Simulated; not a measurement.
# SbSc, PBE: a self-consistent calculation at fixed positions

Program: an electronic-structure code (development build), plane waves with its own PAW datasets. The cell matches entry 1527139 of the Crystallography Open Database, at 0.977 times its volume per atom.

## Input

Lengths are in Å, energies in eV and positions fractional. Keys for the starting density, mixing and convergence are left out.

```yaml
crystal:
  lattice:
    - [0.0, 2.90319488, 2.90319488]
    - [2.90319488, 0.0, 2.90319488]
    - [2.90319488, 2.90319488, 0.0]
  atoms:
    - { symbol: Sb, position: [0.5, 0.5, 0.5] }
    - { symbol: Sc, position: [0.0, 0.0, 0.0] }
kpoints:
  mp_grid: { grid: [5, 5, 5], shift: [0.0, 0.0, 0.0] }
magnetization:
  spin_polarized: false
scf:
  occupations: { method: fermi_dirac }
hamiltonian:
  pseudopotentials: { kind: paw }
  xc: pbe
basis:
  ecutwfc: 420
```

## Result

- Free energy: -8622.1716 eV per cell, -4311.0858 eV per atom (its zero depends on the PAW datasets)
- Energy extrapolated to zero smearing: -8622.1639 eV per cell
- Valence electrons: 26
- k-points at the start of the run: 10
- Spin: not polarised

Electrons near each atom are the smooth valence density's integral over a sphere (radii in Å: Sb 1.40, Sc 1.40). The spheres may overlap, only waves up to 11 Å⁻¹ are summed, and the values aren't ionic charges.

| Atom | Electrons |
|---|---|
| Sb 1 | 13.34 |
| Sc 2 | 9.52 |

Long-wave Fourier components of the smooth valence density, as its integral over the cell times exp(-iG·r), in electrons:

| h k l | d, Å | Re | Im |
|---|---|---|---|
| 0 0 1 | 3.352 | -2.88 | 0.00 |
| 0 1 0 | 3.352 | -2.88 | 0.00 |
| 1 0 0 | 3.352 | -2.88 | 0.00 |
| 1 1 1 | 3.352 | -2.88 | 0.00 |
| 0 1 1 | 2.903 | 14.7 | 0.00 |
| 1 0 1 | 2.903 | 14.7 | 0.00 |
| 1 1 0 | 2.903 | 14.7 | 0.00 |
| 1 2 1 | 2.053 | 10.2 | 0.00 |
| 2 1 1 | 2.053 | 10.2 | 0.00 |
| 0 1 -1 | 2.053 | 10.2 | 0.00 |
| 1 0 -1 | 2.053 | 10.2 | 0.00 |
| 1 1 2 | 2.053 | 10.2 | 0.00 |
| 1 -1 0 | 2.053 | 10.2 | 0.00 |
| 0 1 2 | 1.751 | -1.53 | 0.00 |

This state isn't known to be the ground state.
